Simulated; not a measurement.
# Th2Pb6, RPBE: a self-consistent calculation at fixed positions

Program: an electronic-structure code (development build), plane waves with its own PAW datasets. The cell is strained, with displaced atoms. It was generated, and needn't be a real material.

## Input

Lengths are in Å, energies in eV and positions fractional. Keys for the starting density, mixing and convergence are left out.

```yaml
crystal:
  lattice:
    - [4.980821, 0.062025, -5.023885]
    - [0.063056, 4.811778, 0.001031]
    - [4.810772, 0.064087, 4.853835]
  atoms:
    - { symbol: Th, position: [0.01074, 0.03823, 0.016365] }
    - { symbol: Th, position: [0.536232, 0.96747, 0.512328] }
    - { symbol: Pb, position: [0.270977, 0.453437, 0.721987] }
    - { symbol: Pb, position: [0.797512, 0.485433, 0.247266] }
    - { symbol: Pb, position: [0.969634, 0.020562, 0.47637] }
    - { symbol: Pb, position: [0.499958, 0.993499, 0.001832] }
    - { symbol: Pb, position: [0.211847, 0.421969, 0.265349] }
    - { symbol: Pb, position: [0.776549, 0.534706, 0.778508] }
kpoints:
  mp_grid: { grid: [3, 4, 3], shift: [0.5, 0.5, 0.0] }
magnetization:
  spin_polarized: false
scf:
  occupations: { method: fermi_dirac, width: 0.0244 }
  lower_state_search: "off"
hamiltonian:
  pseudopotentials: { kind: paw }
  xc: rpbe
basis:
  ecutwfc: 420
```

## Result

- Free energy: -98032.7687 eV per cell, -12254.0961 eV per atom (its zero depends on the PAW datasets)
- Energy extrapolated to zero smearing: -98032.7593 eV per cell
- Valence electrons: 108
- k-points at the start of the run: 18
- Spin: not polarised

Electrons near each atom are the smooth valence density's integral over a sphere (radii in Å: Th 1.40, Pb 1.40). The spheres may overlap, only waves up to 11 Å⁻¹ are summed, and the values aren't ionic charges.

| Atom | Electrons |
|---|---|
| Th 1 | 8.63 |
| Th 2 | 8.53 |
| Pb 3 | 12.08 |
| Pb 4 | 12.21 |
| Pb 5 | 12.21 |
| Pb 6 | 12.06 |
| Pb 7 | 12.21 |
| Pb 8 | 12.12 |

Long-wave Fourier components of the smooth valence density, as its integral over the cell times exp(-iG·r), in electrons:

| h k l | d, Å | Re | Im |
|---|---|---|---|
| 1 0 0 | 7.073 | 6.95 | 3.59 |
| 0 0 1 | 6.833 | -0.77 | -2.50 |
| 1 0 -1 | 4.937 | -6.13 | 8.89 |
| 1 0 1 | 4.892 | -6.06 | -7.44 |
| 0 1 0 | 4.811 | -5.02 | -8.01 |
| 1 1 0 | 4.011 | -13.8 | -3.22 |
| 0 1 1 | 3.969 | -4.39 | -1.83 |
| 1 -1 0 | 3.945 | 3.17 | 6.60 |
| 0 1 -1 | 3.899 | 5.76 | 2.07 |
| 2 0 0 | 3.537 | -5.33 | 6.33 |
| 1 1 1 | 3.476 | -10.1 | -5.39 |
| 1 -1 -1 | 3.447 | -9.75 | -10.3 |
| 1 1 -1 | 3.443 | -4.80 | -7.02 |
| 0 0 2 | 3.416 | -6.91 | 1.82 |

This state isn't known to be the ground state.
